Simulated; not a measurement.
# GeBaGaH, PBE0: a self-consistent calculation at fixed positions

Program: an electronic-structure code (development build), plane waves with its own PAW datasets. The cell is strained, with displaced atoms. It was generated, and needn't be a real material.

## Input

Lengths are in Å, energies in eV and positions fractional. Keys for the starting density, mixing and convergence are left out.

```yaml
crystal:
  lattice:
    - [2.166979, 3.736083, 0.006169]
    - [-2.164921, 3.734895, -0.0102]
    - [0.019598, -0.002786, 5.164379]
  atoms:
    - { symbol: Ge, position: [0.318337, 0.33751, 0.439385] }
    - { symbol: Ba, position: [0.992685, 0.012331, 0.992738] }
    - { symbol: Ga, position: [0.662581, 0.685324, 0.569389] }
    - { symbol: H, position: [0.672458, 0.684234, 0.90274] }
kpoints:
  mp_grid: { grid: [3, 3, 2], shift: [0, 0, 0] }
magnetization:
  spin_polarized: false
scf:
  occupations: { method: fermi_dirac, width: 0.0818 }
hamiltonian:
  pseudopotentials: { kind: paw }
  xc: pbe0
basis:
  ecutwfc: 420
```

## Result

The hybrid ran on the mesh above. Its free energy and density were then corrected to a 5×5×4 mesh, by adding the change that a PBE run showed between the two meshes.

- Free energy: -14050.6864 eV per cell, -3512.6716 eV per atom (its zero depends on the PAW datasets)
- Valence electrons: 38
- k-points at the start of the run: 10
- Spin: not polarised

Electrons near each atom are the smooth valence density's integral over a sphere (radii in Å: Ge 1.40, Ba 1.40, Ga 1.40, H 0.66). The spheres may overlap, only waves up to 11 Å⁻¹ are summed, and the values aren't ionic charges.

| Atom | Electrons |
|---|---|
| Ge 1 | 12.98 |
| Ba 2 | 7.39 |
| Ga 3 | 12.15 |
| H 4 | 0.69 |

Long-wave Fourier components of the smooth valence density, as its integral over the cell times exp(-iG·r), in electrons:

| h k l | d, Å | Re | Im |
|---|---|---|---|
| 0 0 1 | 5.164 | -14.2 | 1.04 |
| 1 0 0 | 3.748 | -5.45 | -0.39 |
| 0 1 0 | 3.747 | -5.28 | 0.33 |
| 1 1 0 | 3.736 | -7.65 | 0.03 |
| 0 1 -1 | 3.043 | 18.3 | 0.02 |
| 1 0 1 | 3.042 | 4.29 | 1.35 |
| 1 1 -1 | 3.028 | 6.35 | -1.04 |
| 1 1 1 | 3.025 | 19.4 | -1.62 |
| 1 0 -1 | 3.025 | 18.2 | 2.38 |
| 0 1 1 | 3.022 | 4.15 | 0.78 |
| 0 0 2 | 2.582 | 14.3 | 0.51 |
| 1 -1 0 | 2.166 | 16.8 | 2.18 |
| 2 1 0 | 2.159 | 16.8 | 0.68 |
| 1 2 0 | 2.159 | 16.7 | -1.48 |

This state isn't known to be the ground state.
